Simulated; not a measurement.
# RbNbO3, r2SCAN: a self-consistent calculation at fixed positions

Program: an electronic-structure code (development build), plane waves with its own PAW datasets. The cell matches entry 1568981 of the Crystallography Open Database, at 0.996 times its volume per atom.

## Input

Lengths are in Å, energies in eV and positions fractional. Keys for the starting density, mixing and convergence are left out.

```yaml
crystal:
  lattice:
    - [-3.985897, 0.0, 0.0]
    - [0.0, -2.907049, 2.92784]
    - [0.0, 2.907049, 2.92784]
  atoms:
    - { symbol: Rb, position: [0.0, 0.0, 0.0] }
    - { symbol: Nb, position: [0.5, 0.5206, 0.5206] }
    - { symbol: O, position: [0.0, 0.4644, 0.4644] }
    - { symbol: O, position: [0.5, 0.9632, 0.4906] }
    - { symbol: O, position: [0.5, 0.4906, 0.9632] }
kpoints:
  mp_grid: { grid: [5, 4, 4], shift: [0.5, 0.0, 0.0] }
magnetization:
  spin_polarized: false
scf:
  occupations: { method: fermi_dirac, width: 0.0283 }
  lower_state_search: "off"
hamiltonian:
  pseudopotentials: { kind: paw }
  xc: r2scan
basis:
  ecutwfc: 500
```

## Result

- Free energy: -9553.0366 eV per cell, -1910.6073 eV per atom (its zero depends on the PAW datasets)
- Energy extrapolated to zero smearing: -9553.0366 eV per cell
- Valence electrons: 40
- k-points at the start of the run: 21
- Spin: not polarised

Electrons near each atom are the smooth valence density's integral over a sphere (radii in Å: Rb 1.40, Nb 1.40, O 0.95). The spheres may overlap, only waves up to 11 Å⁻¹ are summed, and the values aren't ionic charges.

| Atom | Electrons |
|---|---|
| Rb 1 | 7.57 |
| Nb 2 | 12.07 |
| O 3 | 5.77 |
| O 4 | 5.79 |
| O 5 | 5.79 |

Long-wave Fourier components of the smooth valence density, as its integral over the cell times exp(-iG·r), in electrons:

| h k l | d, Å | Re | Im |
|---|---|---|---|
| 0 0 1 | 4.126 | -8.03 | 0.89 |
| 0 1 0 | 4.126 | -8.03 | 0.89 |
| 1 0 0 | 3.986 | -7.93 | 0.00 |
| 0 1 1 | 2.928 | 5.74 | -2.37 |
| 0 1 -1 | 2.907 | 6.06 | 0.00 |
| 1 0 1 | 2.867 | 5.95 | -2.59 |
| 1 0 -1 | 2.867 | 5.95 | 2.59 |
| 1 1 0 | 2.867 | 5.95 | -2.59 |
| 1 -1 0 | 2.867 | 5.95 | 2.59 |
| 1 1 1 | 2.360 | 8.54 | 5.09 |
| 1 -1 -1 | 2.360 | 8.54 | -5.09 |
| 1 1 -1 | 2.349 | 8.90 | 0.00 |
| 1 -1 1 | 2.349 | 8.90 | 0.00 |
| 0 0 2 | 2.063 | 14.7 | 2.23 |

This state isn't known to be the ground state.
